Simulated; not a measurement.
# CsF6RhRb2, r2SCAN: a self-consistent calculation at fixed positions

Program: an electronic-structure code (development build), plane waves with its own PAW datasets. The cell is a known structure type with other elements put in, at an estimated volume. It was generated, and needn't be a real material.

## Input

Lengths are in Å, energies in eV and positions fractional. Keys for the starting density, mixing and convergence are left out.

```yaml
crystal:
  lattice:
    - [0.0, 4.483728, 4.483728]
    - [4.483728, 0.0, 4.483728]
    - [4.483728, 4.483728, 0.0]
  atoms:
    - { symbol: Cs, position: [0.5, 0.5, 0.5] }
    - { symbol: F, position: [0.776, 0.224, 0.224] }
    - { symbol: F, position: [0.224, 0.776, 0.224] }
    - { symbol: F, position: [0.224, 0.776, 0.776] }
    - { symbol: F, position: [0.776, 0.224, 0.776] }
    - { symbol: F, position: [0.224, 0.224, 0.776] }
    - { symbol: F, position: [0.776, 0.776, 0.224] }
    - { symbol: Rh, position: [0.0, 0.0, 0.0] }
    - { symbol: Rb, position: [0.25, 0.25, 0.25] }
    - { symbol: Rb, position: [0.75, 0.75, 0.75] }
kpoints:
  mp_grid: { grid: [4, 4, 4], shift: [0.0, 0.0, 0.0] }
magnetization:
  spin_polarized: false
scf:
  occupations: { method: fermi_dirac, width: 0.0332 }
  lower_state_search: "off"
hamiltonian:
  pseudopotentials: { kind: paw }
  xc: r2scan
basis:
  ecutwfc: 500
```

## Result

- Free energy: -23522.7852 eV per cell, -2352.2785 eV per atom (its zero depends on the PAW datasets)
- Energy extrapolated to zero smearing: -23522.7852 eV per cell
- Valence electrons: 86
- k-points at the start of the run: 8
- Spin: not polarised

Electrons near each atom are the smooth valence density's integral over a sphere (radii in Å: Cs 1.40, F 0.96, Rh 1.40, Rb 1.40). The spheres may overlap, only waves up to 11 Å⁻¹ are summed, and the values aren't ionic charges.

| Atom | Electrons |
|---|---|
| Cs 1 | 6.89 |
| F 2 | 6.74 |
| F 3 | 6.74 |
| F 4 | 6.74 |
| F 5 | 6.74 |
| F 6 | 6.74 |
| F 7 | 6.74 |
| Rh 8 | 16.48 |
| Rb 9 | 7.44 |
| Rb 10 | 7.44 |

Long-wave Fourier components of the smooth valence density, as its integral over the cell times exp(-iG·r), in electrons:

| h k l | d, Å | Re | Im |
|---|---|---|---|
| 0 0 1 | 5.177 | 14.4 | 0.00 |
| 0 1 0 | 5.177 | 14.4 | 0.00 |
| 1 0 0 | 5.177 | 14.4 | 0.00 |
| 1 1 1 | 5.177 | 14.4 | 0.00 |
| 0 1 1 | 4.484 | 20.1 | 0.00 |
| 1 0 1 | 4.484 | 20.1 | 0.00 |
| 1 1 0 | 4.484 | 20.1 | 0.00 |
| 1 2 1 | 3.171 | 13.1 | 0.00 |
| 2 1 1 | 3.171 | 13.1 | 0.00 |
| 0 1 -1 | 3.171 | 13.1 | 0.00 |
| 1 0 -1 | 3.171 | 13.1 | 0.00 |
| 1 1 2 | 3.171 | 13.1 | 0.00 |
| 1 -1 0 | 3.171 | 13.1 | 0.00 |
| 0 1 2 | 2.704 | 5.73 | 0.00 |

This state isn't known to be the ground state.
